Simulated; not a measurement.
# K2I4, PBEsol: a self-consistent calculation at fixed positions

Program: an electronic-structure code (development build), plane waves with its own PAW datasets. The cell is a known structure type with other elements put in, at an estimated volume. It was generated, and needn't be a real material.

## Input

Lengths are in Å, energies in eV and positions fractional. Keys for the starting density, mixing and convergence are left out.

```yaml
crystal:
  lattice:
    - [0.0, 5.579228, 0.0]
    - [5.477327, -2.789614, 0.0]
    - [-0.443358, 2.789614, -9.321788]
  atoms:
    - { symbol: K, position: [0.1446, 0.75, 0.75] }
    - { symbol: K, position: [0.8554, 0.25, 0.25] }
    - { symbol: I, position: [0.5148, 0.3, 0.9794] }
    - { symbol: I, position: [0.1942, 0.2, 0.5206] }
    - { symbol: I, position: [0.4852, 0.7, 0.0206] }
    - { symbol: I, position: [0.8058, 0.8, 0.4794] }
kpoints:
  mp_grid: { grid: [4, 4, 2], shift: [0.5, 0.5, 0.5] }
magnetization:
  spin_polarized: false
scf:
  occupations: { method: gaussian, width: 0.0442 }
  lower_state_search: "off"
hamiltonian:
  pseudopotentials: { kind: paw }
  xc: pbesol
basis:
  ecutwfc: 420
```

## Result

- Free energy: -32763.1597 eV per cell, -5460.5266 eV per atom (its zero depends on the PAW datasets)
- Energy extrapolated to zero smearing: -32763.1543 eV per cell
- Valence electrons: 86
- k-points at the start of the run: 16
- Spin: not polarised

Electrons near each atom are the smooth valence density's integral over a sphere (radii in Å: K 1.40, I 1.40). The spheres may overlap, only waves up to 11 Å⁻¹ are summed, and the values aren't ionic charges.

| Atom | Electrons |
|---|---|
| K 1 | 7.78 |
| K 2 | 7.78 |
| I 3 | 15.23 |
| I 4 | 15.23 |
| I 5 | 15.23 |
| I 6 | 15.23 |

Long-wave Fourier components of the smooth valence density, as its integral over the cell times exp(-iG·r), in electrons:

| h k l | d, Å | Re | Im |
|---|---|---|---|
| 1 0 0 | 4.829 | -9.56 | 0.00 |
| 1 -1 1 | 4.829 | -9.56 | 0.00 |
| 0 1 -1 | 4.819 | -9.67 | 0.00 |
| 1 0 1 | 4.777 | -22.3 | 0.00 |
| 1 -1 0 | 4.777 | 22.3 | 0.00 |
| 0 0 2 | 4.661 | 38.6 | 0.00 |
| 0 1 1 | 4.624 | -22.9 | 0.00 |
| 1 0 -1 | 3.923 | -44.8 | 0.00 |
| 1 -1 2 | 3.923 | 44.8 | 0.00 |
| 1 0 2 | 3.841 | -29.2 | 0.00 |
| 1 -1 -1 | 3.841 | -29.2 | 0.00 |
| 1 1 0 | 3.032 | -0.14 | 0.00 |
| 1 -2 1 | 3.032 | 0.12 | 0.00 |
| 1 0 -2 | 3.014 | -13.6 | 0.00 |

This state isn't known to be the ground state.
